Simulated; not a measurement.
# UNaO4, PBE +U with spin-orbit coupling: a self-consistent calculation at fixed positions

Program: an electronic-structure code (development build), plane waves with its own PAW datasets. The cell matches entry 9001846 of the Crystallography Open Database, at 1.000 times its volume per atom.

## Input

Lengths are in Å, energies in eV and positions fractional. Keys for the starting density, mixing and convergence are left out.

```yaml
crystal:
  lattice:
    - [1.977, 1.14142, 5.88667]
    - [-1.977, 1.14142, 5.88667]
    - [0.0, -2.28284, 5.88667]
  atoms:
    - { symbol: U, position: [0.0, 0.0, 0.0], spin: 2, spin_axis: [0.0, -0.36156, 0.93235] }
    - { symbol: Na, position: [0.5, 0.5, 0.5] }
    - { symbol: O, position: [0.1069, 0.1069, 0.1069] }
    - { symbol: O, position: [0.8931, 0.8931, 0.8931] }
    - { symbol: O, position: [0.3488, 0.3488, 0.3488] }
    - { symbol: O, position: [0.6512, 0.6512, 0.6512] }
kpoints:
  mp_grid: { grid: [5, 5, 5], shift: [0.5, 0.5, 0.5] }
magnetization:
  noncollinear: true
  spin_orbit: true
scf:
  occupations: { method: fermi_dirac }
hamiltonian:
  pseudopotentials: { kind: paw_fr }
  xc: pbe
  hubbard:
    projectors: all-electron-ortho-atomic
    sites: [{ species: U, l: f, u_eff: 5.73 }]
basis:
  ecutwfc: 420
```

## Result

- Free energy: -17931.5481 eV per cell, -2988.5914 eV per atom (its zero depends on the PAW datasets)
- Energy extrapolated to zero smearing: -17931.5060 eV per cell
- Valence electrons: 47
- k-points at the start of the run: 39
- Spin: spinor wavefunctions, with every site's spin moment under 0.01 μB

Electrons near each atom are the smooth valence density's integral over a sphere (radii in Å: U 1.40, Na 1.40, O 0.95). The spheres may overlap, only waves up to 11 Å⁻¹ are summed, and the values aren't ionic charges.

| Atom | Electrons |
|---|---|
| U 1 | 11.56 |
| Na 2 | 8.27 |
| O 3 | 5.75 |
| O 4 | 5.75 |
| O 5 | 5.67 |
| O 6 | 5.67 |

Eigenvalues of the Hubbard occupation matrices (spin and orbital together):

- U 1 5f: 0.03 0.03 0.03 0.03 0.04 0.04 0.17 0.17 0.18 0.18 0.18 0.18 0.53 0.53

Long-wave Fourier components of the smooth valence density, as the integral over the cell of the density times exp(-iG·r), in electrons:

| h k l | d, Å | Re | Im |
|---|---|---|---|
| 1 1 1 | 5.887 | 8.28 | 0.00 |
| 0 1 0 | 3.362 | 1.29 | 0.00 |
| 1 0 0 | 3.362 | 1.29 | 0.00 |
| 0 0 1 | 3.362 | 1.29 | 0.00 |
| 0 1 1 | 3.193 | 11.8 | 0.00 |
| 1 0 1 | 3.193 | 11.8 | 0.00 |
| 1 1 0 | 3.193 | 11.8 | 0.00 |
| 2 2 2 | 2.943 | 13.4 | 0.00 |
| 1 2 1 | 2.706 | -3.31 | 0.00 |
| 2 1 1 | 2.706 | -3.31 | 0.00 |
| 1 1 2 | 2.706 | -3.31 | 0.00 |
| 1 2 2 | 2.458 | -10.3 | 0.00 |
| 2 1 2 | 2.458 | -10.3 | 0.00 |
| 2 2 1 | 2.458 | -10.3 | 0.00 |

This state isn't known to be the ground state. An open f shell has many self-consistent states, and a run often ends in a higher one.
